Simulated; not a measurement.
# Tl4S8Nb2Li2, a composed functional: a self-consistent calculation at fixed positions

Program: an electronic-structure code (development build), plane waves with its own PAW datasets. The cell is a known structure type with other elements put in, at an estimated volume. It was generated, and needn't be a real material.

## Input

Lengths are in Å, energies in eV and positions fractional. Keys for the starting density, mixing and convergence are left out.

```yaml
crystal:
  lattice:
    - [6.428711, 0.0, 0.0]
    - [-0.150408, 6.736636, 0.0]
    - [-0.354338, -1.05849, 9.000809]
  atoms:
    - { symbol: Tl, position: [0.12754, 0.19975, 0.65698] }
    - { symbol: Tl, position: [0.87246, 0.80025, 0.34302] }
    - { symbol: S, position: [0.3962, 0.55635, 0.32244] }
    - { symbol: S, position: [0.6038, 0.44365, 0.67756] }
    - { symbol: Nb, position: [0.21664, 0.29151, 0.24869] }
    - { symbol: Nb, position: [0.78336, 0.70849, 0.75131] }
    - { symbol: S, position: [0.19719, 0.25163, 0.01567] }
    - { symbol: S, position: [0.80281, 0.74837, 0.98433] }
    - { symbol: S, position: [0.08518, 0.69982, 0.66776] }
    - { symbol: S, position: [0.91482, 0.30018, 0.33224] }
    - { symbol: Li, position: [0.5985, 0.3198, 0.431] }
    - { symbol: Li, position: [0.4015, 0.6802, 0.569] }
    - { symbol: S, position: [0.37922, 0.05706, 0.33012] }
    - { symbol: S, position: [0.62078, 0.94294, 0.66988] }
    - { symbol: Tl, position: [0.3032, 0.75398, 0.00533] }
    - { symbol: Tl, position: [0.6968, 0.24602, 0.99467] }
kpoints:
  mp_grid: { grid: [3, 3, 2], shift: [0.5, 0.5, 0.0] }
magnetization:
  spin_polarized: false
scf:
  occupations: { method: fermi_dirac }
  lower_state_search: "off"
hamiltonian:
  pseudopotentials: { kind: paw }
  xc: { exchange: { rpw86: 0.73, b88: 0.27 }, correlation: lda }
basis:
  ecutwfc: 420
```

## Result

- Free energy: -63580.9080 eV per cell, -3973.8068 eV per atom (its zero depends on the PAW datasets)
- Energy extrapolated to zero smearing: -63580.9080 eV per cell
- Valence electrons: 132
- k-points at the start of the run: 10
- Spin: not polarised

Electrons near each atom are the smooth valence density's integral over a sphere (radii in Å: Tl 1.40, S 1.32, Nb 1.40, Li 1.40). The spheres may overlap, only waves up to 11 Å⁻¹ are summed, and the values aren't ionic charges.

| Atom | Electrons |
|---|---|
| Tl 1 | 11.13 |
| Tl 2 | 11.13 |
| S 3 | 5.66 |
| S 4 | 5.66 |
| Nb 5 | 12.45 |
| Nb 6 | 12.45 |
| S 7 | 5.62 |
| S 8 | 5.62 |
| S 9 | 5.65 |
| S 10 | 5.65 |
| Li 11 | 3.24 |
| Li 12 | 3.24 |
| S 13 | 5.64 |
| S 14 | 5.64 |
| Tl 15 | 11.15 |
| Tl 16 | 11.15 |

Long-wave Fourier components of the smooth valence density, as its integral over the cell times exp(-iG·r), in electrons:

| h k l | d, Å | Re | Im |
|---|---|---|---|
| 0 0 1 | 9.001 | 1.20 | 0.00 |
| 0 1 0 | 6.691 | -3.82 | 0.00 |
| 1 0 0 | 6.421 | 5.03 | 0.00 |
| 0 1 -1 | 5.698 | 13.7 | 0.00 |
| 1 0 -1 | 5.334 | 9.44 | 0.00 |
| 1 0 1 | 5.127 | -19.8 | 0.00 |
| 0 1 1 | 5.092 | -13.3 | 0.00 |
| 1 -1 0 | 4.697 | 17.8 | 0.00 |
| 1 1 0 | 4.572 | -12.0 | 0.00 |
| 0 0 2 | 4.500 | -10.2 | 0.00 |
| 1 1 -1 | 4.269 | 2.51 | 0.00 |
| 1 -1 1 | 4.254 | -10.5 | 0.00 |
| 1 -1 -1 | 4.079 | -19.3 | 0.00 |
| 0 1 -2 | 3.954 | 9.75 | 0.00 |

This state isn't known to be the ground state.
